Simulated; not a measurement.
# WBr6Rb2, PBE: a self-consistent calculation at fixed positions

Program: an electronic-structure code (development build), plane waves with its own PAW datasets. The cell is a known structure type with other elements put in, at an estimated volume. It was generated, and needn't be a real material.

## Input

Lengths are in Å, energies in eV and positions fractional. Keys for the starting density, mixing and convergence are left out.

```yaml
crystal:
  lattice:
    - [0.0, 5.339986, 5.339986]
    - [5.339986, 0.0, 5.339986]
    - [5.339986, 5.339986, 0.0]
  atoms:
    - { symbol: W, position: [0.0, 0.0, 0.0] }
    - { symbol: Br, position: [0.76322, 0.23678, 0.23678] }
    - { symbol: Br, position: [0.23678, 0.76322, 0.23678] }
    - { symbol: Br, position: [0.23678, 0.76322, 0.76322] }
    - { symbol: Br, position: [0.76322, 0.23678, 0.76322] }
    - { symbol: Br, position: [0.23678, 0.23678, 0.76322] }
    - { symbol: Br, position: [0.76322, 0.76322, 0.23678] }
    - { symbol: Rb, position: [0.25, 0.25, 0.25] }
    - { symbol: Rb, position: [0.75, 0.75, 0.75] }
kpoints:
  mp_grid: { grid: [3, 3, 3], shift: [0.0, 0.0, 0.0] }
magnetization:
  spin_polarized: false
scf:
  occupations: { method: fermi_dirac, width: 0.1303 }
  lower_state_search: "off"
hamiltonian:
  pseudopotentials: { kind: paw }
  xc: pbe
basis:
  ecutwfc: 420
```

## Result

- Free energy: -33628.1448 eV per cell, -3736.4605 eV per atom (its zero depends on the PAW datasets)
- Energy extrapolated to zero smearing: -33627.9374 eV per cell
- Valence electrons: 74
- k-points at the start of the run: 4
- Spin: not polarised

Electrons near each atom are the smooth valence density's integral over a sphere (radii in Å: W 1.40, Br 1.40, Rb 1.40). The spheres may overlap, only waves up to 11 Å⁻¹ are summed, and the values aren't ionic charges.

| Atom | Electrons |
|---|---|
| W 1 | 12.30 |
| Br 2 | 6.12 |
| Br 3 | 6.12 |
| Br 4 | 6.12 |
| Br 5 | 6.12 |
| Br 6 | 6.12 |
| Br 7 | 6.12 |
| Rb 8 | 7.43 |
| Rb 9 | 7.43 |

Long-wave Fourier components of the smooth valence density, as its integral over the cell times exp(-iG·r), in electrons:

| h k l | d, Å | Re | Im |
|---|---|---|---|
| 0 0 1 | 6.166 | 14.5 | 0.00 |
| 0 1 0 | 6.166 | 14.5 | 0.00 |
| 1 0 0 | 6.166 | 14.5 | 0.00 |
| 1 1 1 | 6.166 | 14.5 | 0.00 |
| 0 1 1 | 5.340 | 8.47 | 0.00 |
| 1 0 1 | 5.340 | 8.47 | 0.00 |
| 1 1 0 | 5.340 | 8.47 | 0.00 |
| 1 1 2 | 3.776 | 11.6 | 0.00 |
| 1 -1 0 | 3.776 | 11.6 | 0.00 |
| 0 1 -1 | 3.776 | 11.6 | 0.00 |
| 1 0 -1 | 3.776 | 11.6 | 0.00 |
| 1 2 1 | 3.776 | 11.6 | 0.00 |
| 2 1 1 | 3.776 | 11.6 | 0.00 |
| 0 2 1 | 3.220 | 7.26 | 0.00 |

This state isn't known to be the ground state.
